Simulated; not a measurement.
# Ru, r2SCAN: a self-consistent calculation at fixed positions

Program: an electronic-structure code (development build), plane waves with its own PAW datasets. The system is an isolated atom, molecule or cluster in a periodic box.

## Input

Lengths are in Å, energies in eV and positions fractional. Keys for the starting density, mixing and convergence are left out.

```yaml
crystal:
  lattice:
    - [11.063578, 0.0, 0.0]
    - [0.0, 9.721292, 0.0]
    - [0.0, 0.0, 8.572491]
  atoms:
    - { symbol: Ru, position: [0.378348, 0.604649, 0.001579] }
kpoints:
  mp_grid: { grid: [1, 1, 1], shift: [0.0, 0.0, 0.0] }
magnetization:
  spin_polarized: false
scf:
  occupations: { method: fermi_dirac }
  lower_state_search: "off"
hamiltonian:
  pseudopotentials: { kind: paw }
  xc: r2scan
basis:
  ecutwfc: 500
```

## Result

- Free energy: -5881.6951 eV per cell, -5881.6951 eV per atom (its zero depends on the PAW datasets)
- Energy extrapolated to zero smearing: -5881.3841 eV per cell
- Valence electrons: 16
- k-points at the start of the run: 1
- Spin: not polarised

Electrons near each atom are the smooth valence density's integral over a sphere (radii in Å: Ru 1.40). The spheres may overlap, only waves up to 11 Å⁻¹ are summed, and the values aren't ionic charges.

| Atom | Electrons |
|---|---|
| Ru 1 | 14.65 |

Long-wave Fourier components of the smooth valence density, as its integral over the cell times exp(-iG·r), in electrons:

| h k l | d, Å | Re | Im |
|---|---|---|---|
| 1 0 0 | 11.064 | -11.1 | -10.6 |
| 0 1 0 | 9.721 | -12.0 | 9.26 |
| 0 0 1 | 8.572 | 14.9 | -0.15 |
| 1 1 0 | 7.303 | 14.5 | 1.55 |
| 1 -1 0 | 7.303 | 2.16 | 14.4 |
| 1 0 1 | 6.776 | -10.4 | -9.81 |
| 1 0 -1 | 6.776 | -10.2 | -10.0 |
| 0 1 1 | 6.430 | -11.1 | 8.77 |
| 0 1 -1 | 6.430 | -11.3 | 8.54 |
| 1 1 1 | 5.559 | 13.6 | 1.32 |
| 1 1 -1 | 5.559 | 13.5 | 1.59 |
| 1 -1 1 | 5.559 | 2.16 | 13.5 |
| 1 -1 -1 | 5.559 | 1.89 | 13.5 |
| 2 0 0 | 5.532 | 0.57 | 13.6 |

A later search on this cell and these settings reached a state 32 meV per atom lower, so the state above isn't the ground state.
